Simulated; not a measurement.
# Cd2Sb2Ca, PBE: a self-consistent calculation at fixed positions

Program: an electronic-structure code (development build), plane waves with its own PAW datasets. The cell matches entry 7221360 of the Crystallography Open Database, at 1.038 times its volume per atom.

## Input

Lengths are in Å, energies in eV and positions fractional. Keys for the starting density, mixing and convergence are left out.

```yaml
crystal:
  lattice:
    - [2.353497, 4.076375, 0.0]
    - [-2.353497, 4.076375, 0.0]
    - [0.0, 0.0, 7.69177]
  atoms:
    - { symbol: Cd, position: [0.3333, 0.3334, 0.6297] }
    - { symbol: Cd, position: [0.6667, 0.6666, 0.3703] }
    - { symbol: Sb, position: [0.3333, 0.3334, 0.2387] }
    - { symbol: Sb, position: [0.6667, 0.6666, 0.7613] }
    - { symbol: Ca, position: [0.0, 0.0, 0.0] }
kpoints:
  mp_grid: { grid: [5, 5, 3], shift: [0.0, 0.0, 0.5] }
magnetization:
  spin_polarized: false
scf:
  occupations: { method: fermi_dirac }
  lower_state_search: "off"
hamiltonian:
  pseudopotentials: { kind: paw }
  xc: pbe
basis:
  ecutwfc: 420
```

## Result

- Free energy: -31297.0562 eV per cell, -6259.4112 eV per atom (its zero depends on the PAW datasets)
- Energy extrapolated to zero smearing: -31297.0504 eV per cell
- Valence electrons: 80
- k-points at the start of the run: 24
- Spin: not polarised

Electrons near each atom are the smooth valence density's integral over a sphere (radii in Å: Cd 1.40, Sb 1.40, Ca 1.40). The spheres may overlap, only waves up to 11 Å⁻¹ are summed, and the values aren't ionic charges.

| Atom | Electrons |
|---|---|
| Cd 1 | 18.69 |
| Cd 2 | 18.69 |
| Sb 3 | 13.20 |
| Sb 4 | 13.20 |
| Ca 5 | 8.36 |

Long-wave Fourier components of the smooth valence density, as its integral over the cell times exp(-iG·r), in electrons:

| h k l | d, Å | Re | Im |
|---|---|---|---|
| 0 0 1 | 7.692 | -14.8 | 0.00 |
| 0 1 0 | 4.076 | -20.0 | 0.00 |
| 1 0 0 | 4.076 | -20.0 | 0.00 |
| 1 1 0 | 4.076 | -20.0 | 0.00 |
| 0 0 2 | 3.846 | -16.3 | 0.00 |
| 0 1 1 | 3.602 | 17.1 | 0.00 |
| 0 1 -1 | 3.602 | 14.7 | 0.00 |
| 1 0 1 | 3.602 | 17.1 | 0.00 |
| 1 0 -1 | 3.602 | 14.7 | 0.00 |
| 1 1 1 | 3.602 | 14.7 | 0.00 |
| 1 1 -1 | 3.602 | 17.1 | 0.00 |
| 0 1 2 | 2.797 | -9.87 | 0.00 |
| 0 1 -2 | 2.797 | 38.5 | 0.00 |
| 1 0 2 | 2.797 | -9.89 | 0.00 |

This state isn't known to be the ground state.
